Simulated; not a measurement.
# Hg2La2Cs2Se6, PBE: a self-consistent calculation at fixed positions

Program: an electronic-structure code (development build), plane waves with its own PAW datasets. The cell is strained, with displaced atoms. It was generated, and needn't be a real material.

## Input

Lengths are in Å, energies in eV and positions fractional. Keys for the starting density, mixing and convergence are left out.

```yaml
crystal:
  lattice:
    - [4.288639, 0.027846, -0.019129]
    - [2.094553, -7.794789, -0.024727]
    - [0.049581, -0.021991, -11.470351]
  atoms:
    - { symbol: Hg, position: [0.493676, 0.075292, 0.743749] }
    - { symbol: Hg, position: [0.575938, 0.907712, 0.240893] }
    - { symbol: La, position: [0.006662, 0.003624, 0.002734] }
    - { symbol: La, position: [0.976621, 0.022157, 0.503425] }
    - { symbol: Cs, position: [0.802416, 0.519998, 0.764562] }
    - { symbol: Cs, position: [0.19367, 0.482405, 0.264167] }
    - { symbol: Se, position: [0.35899, 0.253746, 0.961556] }
    - { symbol: Se, position: [0.638052, 0.795687, 0.46718] }
    - { symbol: Se, position: [0.577206, 0.748109, 0.072688] }
    - { symbol: Se, position: [0.348697, 0.241061, 0.574256] }
    - { symbol: Se, position: [0.089746, 0.869829, 0.738394] }
    - { symbol: Se, position: [0.942471, 0.11207, 0.237818] }
kpoints:
  mp_grid: { grid: [4, 3, 2], shift: [0.5, 0.5, 0.5] }
magnetization:
  spin_polarized: false
scf:
  occupations: { method: fermi_dirac }
  lower_state_search: "off"
hamiltonian:
  pseudopotentials: { kind: paw }
  xc: pbe
basis:
  ecutwfc: 420
```

## Result

- Free energy: -84296.5732 eV per cell, -7024.7144 eV per atom (its zero depends on the PAW datasets)
- Energy extrapolated to zero smearing: -84296.5732 eV per cell
- Valence electrons: 176
- k-points at the start of the run: 12
- Spin: not polarised

Electrons near each atom are the smooth valence density's integral over a sphere (radii in Å: Hg 1.40, La 1.40, Cs 1.40, Se 1.40). The spheres may overlap, only waves up to 11 Å⁻¹ are summed, and the values aren't ionic charges.

| Atom | Electrons |
|---|---|
| Hg 1 | 18.73 |
| Hg 2 | 18.78 |
| La 3 | 8.23 |
| La 4 | 8.33 |
| Cs 5 | 6.69 |
| Cs 6 | 6.69 |
| Se 7 | 15.02 |
| Se 8 | 15.15 |
| Se 9 | 15.23 |
| Se 10 | 15.29 |
| Se 11 | 15.08 |
| Se 12 | 15.15 |

Long-wave Fourier components of the smooth valence density, as its integral over the cell times exp(-iG·r), in electrons:

| h k l | d, Å | Re | Im |
|---|---|---|---|
| 0 0 1 | 11.470 | 0.37 | 0.74 |
| 0 1 0 | 7.808 | 61.7 | 0.99 |
| 0 1 1 | 6.466 | 10.7 | -1.99 |
| 0 1 -1 | 6.443 | -20.5 | -0.70 |
| 0 0 2 | 5.735 | -16.1 | -16.4 |
| 0 1 2 | 4.631 | -17.8 | -10.7 |
| 0 1 -2 | 4.614 | -20.6 | 3.52 |
| 1 0 0 | 4.149 | -26.0 | 0.13 |
| 1 1 0 | 4.122 | -35.0 | 2.00 |
| 1 0 1 | 3.911 | 18.4 | -5.03 |
| 0 2 0 | 3.904 | -12.4 | 5.41 |
| 1 0 -1 | 3.892 | -24.8 | -2.05 |
| 1 1 1 | 3.891 | -12.1 | -5.77 |
| 1 1 -1 | 3.867 | 24.1 | -4.66 |

This state isn't known to be the ground state.
